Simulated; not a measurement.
# Li2Ta2Ge2O10, a composed functional: a self-consistent calculation at fixed positions

Program: an electronic-structure code (development build), plane waves with its own PAW datasets. The cell is strained, with displaced atoms. It was generated, and needn't be a real material.

## Input

Lengths are in Å, energies in eV and positions fractional. Keys for the starting density, mixing and convergence are left out.

```yaml
crystal:
  lattice:
    - [3.864833, 4.130623, 0.001862]
    - [3.926564, -4.188237, 0.000183]
    - [3.796471, -0.029434, -6.741699]
  atoms:
    - { symbol: Li, position: [0.320871, 0.6887, 0.24829] }
    - { symbol: Li, position: [0.705127, 0.314323, 0.749609] }
    - { symbol: Ta, position: [0.016047, 0.016787, 0.997582] }
    - { symbol: Ta, position: [0.997361, 0.997052, 0.498781] }
    - { symbol: Ge, position: [0.356574, 0.633678, 0.762508] }
    - { symbol: Ge, position: [0.640198, 0.361564, 0.253926] }
    - { symbol: O, position: [0.049679, 0.920735, 0.259658] }
    - { symbol: O, position: [0.943027, 0.064449, 0.756802] }
    - { symbol: O, position: [0.690695, 0.68037, 0.137846] }
    - { symbol: O, position: [0.312219, 0.305147, 0.334559] }
    - { symbol: O, position: [0.321886, 0.298637, 0.844647] }
    - { symbol: O, position: [0.704988, 0.70566, 0.640804] }
    - { symbol: O, position: [0.23359, 0.757872, 0.934345] }
    - { symbol: O, position: [0.223069, 0.74924, 0.569222] }
    - { symbol: O, position: [0.762519, 0.244737, 0.062637] }
    - { symbol: O, position: [0.749735, 0.221553, 0.450727] }
kpoints:
  mp_grid: { grid: [4, 4, 3], shift: [0.0, 0.5, 0.5] }
magnetization:
  spin_polarized: false
scf:
  occupations: { method: fermi_dirac }
  lower_state_search: "off"
hamiltonian:
  pseudopotentials: { kind: paw }
  xc: { exchange: { rpbe: 0.49, pbe: 0.51 }, correlation: pbesol }
basis:
  ecutwfc: 420
```

## Result

- Free energy: -34631.5271 eV per cell, -2164.4704 eV per atom (its zero depends on the PAW datasets)
- Energy extrapolated to zero smearing: -34631.5271 eV per cell
- Valence electrons: 120
- k-points at the start of the run: 24
- Spin: not polarised

Electrons near each atom are the smooth valence density's integral over a sphere (radii in Å: Li 1.40, Ta 1.40, Ge 1.40, O 0.95). The spheres may overlap, only waves up to 11 Å⁻¹ are summed, and the values aren't ionic charges.

| Atom | Electrons |
|---|---|
| Li 1 | 2.99 |
| Li 2 | 2.95 |
| Ta 3 | 11.41 |
| Ta 4 | 11.49 |
| Ge 5 | 14.62 |
| Ge 6 | 15.06 |
| O 7 | 5.78 |
| O 8 | 5.74 |
| O 9 | 5.79 |
| O 10 | 5.80 |
| O 11 | 5.79 |
| O 12 | 5.77 |
| O 13 | 5.81 |
| O 14 | 5.71 |
| O 15 | 5.74 |
| O 16 | 5.75 |

Long-wave Fourier components of the smooth valence density, as its integral over the cell times exp(-iG·r), in electrons:

| h k l | d, Å | Re | Im |
|---|---|---|---|
| 0 0 1 | 6.743 | 0.85 | 0.66 |
| 0 1 0 | 5.293 | 6.11 | -0.61 |
| 0 1 1 | 5.252 | -19.0 | -0.15 |
| 1 0 0 | 5.227 | 7.18 | -0.05 |
| 1 0 1 | 5.186 | 17.0 | -1.10 |
| 1 -1 0 | 4.159 | 17.8 | -1.38 |
| 1 1 1 | 3.895 | 0.30 | -3.78 |
| 0 1 -1 | 3.555 | 13.8 | -1.19 |
| 1 -1 -1 | 3.541 | 23.3 | 1.40 |
| 1 -1 1 | 3.539 | -22.9 | -0.06 |
| 1 0 -1 | 3.535 | -16.9 | -3.04 |
| 0 1 2 | 3.518 | 39.8 | 1.75 |
| 1 0 2 | 3.497 | 41.6 | 1.29 |
| 1 1 0 | 3.395 | 52.3 | 1.81 |

This state isn't known to be the ground state.
